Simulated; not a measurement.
# Br4, LC-ωPBE: a self-consistent calculation at fixed positions

Program: an electronic-structure code (development build), plane waves with its own PAW datasets. The cell is strained, with displaced atoms. It was generated, and needn't be a real material.

## Input

Lengths are in Å, energies in eV and positions fractional. Keys for the starting density, mixing and convergence are left out.

```yaml
crystal:
  lattice:
    - [-3.305254, -0.007909, 2.251387]
    - [-0.04769, -8.487143, -0.040214]
    - [3.267349, 0.02857, 2.194954]
  atoms:
    - { symbol: Br, position: [0.122039, 0.869961, 0.148257] }
    - { symbol: Br, position: [0.693342, 0.629462, 0.652933] }
    - { symbol: Br, position: [0.866165, 0.164431, 0.963968] }
    - { symbol: Br, position: [0.342855, 0.434298, 0.330976] }
kpoints:
  mp_grid: { grid: [3, 1, 3], shift: [0, 0, 0] }
magnetization:
  spin_polarized: false
scf:
  occupations: { method: gaussian, width: 0.0163 }
hamiltonian:
  pseudopotentials: { kind: paw }
  xc: lc_wpbe
basis:
  ecutwfc: 420
```

## Result

The hybrid ran on the mesh above. Its free energy and density were then corrected to a 5×2×5 mesh, by adding the change that a PBE run showed between the two meshes.

- Free energy: -11134.0622 eV per cell, -2783.5155 eV per atom (its zero depends on the PAW datasets)
- Valence electrons: 28
- k-points at the start of the run: 5
- Spin: not polarised

Electrons near each atom are the smooth valence density's integral over a sphere (radii in Å: Br 1.40). The spheres may overlap, only waves up to 11 Å⁻¹ are summed, and the values aren't ionic charges.

| Atom | Electrons |
|---|---|
| Br 1 | 5.82 |
| Br 2 | 6.13 |
| Br 3 | 5.82 |
| Br 4 | 6.13 |

Long-wave Fourier components of the smooth valence density, as its integral over the cell times exp(-iG·r), in electrons:

| h k l | d, Å | Re | Im |
|---|---|---|---|
| 0 1 0 | 8.486 | -2.49 | 1.19 |
| 0 2 0 | 4.243 | 0.41 | -0.67 |
| 1 0 0 | 3.712 | 1.74 | 0.58 |
| 0 0 1 | 3.653 | 1.76 | -2.34 |
| 1 -1 0 | 3.403 | 4.93 | 0.38 |
| 1 1 0 | 3.399 | 5.61 | -0.15 |
| 0 1 -1 | 3.373 | 6.42 | -1.39 |
| 0 1 1 | 3.338 | 5.09 | -2.62 |
| 1 0 -1 | 3.286 | 11.8 | 1.28 |
| 1 1 -1 | 3.076 | 0.04 | 2.73 |
| 1 -1 -1 | 3.053 | -2.79 | 0.94 |
| 0 3 0 | 2.829 | -3.63 | 0.82 |
| 1 -2 0 | 2.796 | -8.83 | -2.44 |
| 1 2 0 | 2.792 | 5.44 | -2.21 |

This state isn't known to be the ground state.
